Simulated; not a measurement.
# Tm4InGe4Ni2, r2SCAN: a self-consistent calculation at fixed positions

Program: an electronic-structure code (development build), plane waves with its own PAW datasets. The cell is strained, with displaced atoms. It was generated, and needn't be a real material.

## Input

Lengths are in Å, energies in eV and positions fractional. Keys for the starting density, mixing and convergence are left out.

```yaml
crystal:
  lattice:
    - [0.097729, 4.25198, 0.068615]
    - [7.715117, -1.947455, -0.076031]
    - [2.283853, -0.056553, -6.878737]
  atoms:
    - { symbol: Tm, position: [0.400164, 0.820683, 0.424016] }
    - { symbol: Tm, position: [0.60486, 0.18084, 0.594875] }
    - { symbol: Tm, position: [0.358456, 0.703281, 0.946772] }
    - { symbol: Tm, position: [0.650755, 0.293753, 0.067248] }
    - { symbol: In, position: [0.996011, 0.018615, 0.983645] }
    - { symbol: Ge, position: [0.202681, 0.395315, 0.733961] }
    - { symbol: Ge, position: [0.771097, 0.602611, 0.251607] }
    - { symbol: Ge, position: [0.006885, 0.138418, 0.334338] }
    - { symbol: Ge, position: [0.971776, 0.836681, 0.667423] }
    - { symbol: Ni, position: [0.160281, 0.447012, 0.368332] }
    - { symbol: Ni, position: [0.792822, 0.573101, 0.621137] }
kpoints:
  mp_grid: { grid: [4, 3, 3], shift: [0.5, 0.0, 0.5] }
magnetization:
  spin_polarized: false
scf:
  occupations: { method: fermi_dirac }
  lower_state_search: standard
hamiltonian:
  pseudopotentials: { kind: paw }
  xc: r2scan
basis:
  ecutwfc: 500
```

## Result

- Free energy: -86208.5314 eV per cell, -7837.1392 eV per atom (its zero depends on the PAW datasets)
- Energy extrapolated to zero smearing: -86207.8842 eV per cell
- Valence electrons: 197
- k-points at the start of the run: 18
- Spin: not polarised

Electrons near each atom are the smooth valence density's integral over a sphere (radii in Å: Tm 1.40, In 1.40, Ge 1.40, Ni 1.38). The spheres may overlap, only waves up to 11 Å⁻¹ are summed, and the values aren't ionic charges.

| Atom | Electrons |
|---|---|
| Tm 1 | 20.97 |
| Tm 2 | 20.91 |
| Tm 3 | 20.92 |
| Tm 4 | 20.94 |
| In 5 | 11.49 |
| Ge 6 | 13.05 |
| Ge 7 | 13.11 |
| Ge 8 | 13.20 |
| Ge 9 | 13.30 |
| Ni 10 | 17.72 |
| Ni 11 | 17.82 |

Long-wave Fourier components of the smooth valence density, as its integral over the cell times exp(-iG·r), in electrons:

| h k l | d, Å | Re | Im |
|---|---|---|---|
| 0 1 0 | 7.347 | -19.3 | 1.49 |
| 0 0 1 | 6.864 | -23.8 | 0.82 |
| 0 1 1 | 6.084 | -6.41 | -0.89 |
| 0 1 -1 | 4.365 | 7.47 | -5.14 |
| 1 0 0 | 4.140 | -2.50 | 5.12 |
| 1 -1 0 | 4.023 | -20.5 | 2.96 |
| 0 2 1 | 3.783 | -13.7 | -6.44 |
| 0 2 0 | 3.674 | -23.6 | -6.05 |
| 1 -1 -1 | 3.665 | -4.46 | -1.78 |
| 1 0 1 | 3.641 | -6.88 | -2.32 |
| 0 1 2 | 3.581 | -5.22 | 7.82 |
| 1 0 -1 | 3.456 | -5.44 | 0.25 |
| 0 0 2 | 3.432 | 17.2 | -4.17 |
| 1 -1 1 | 3.304 | 20.7 | 4.59 |

This state isn't known to be the ground state.
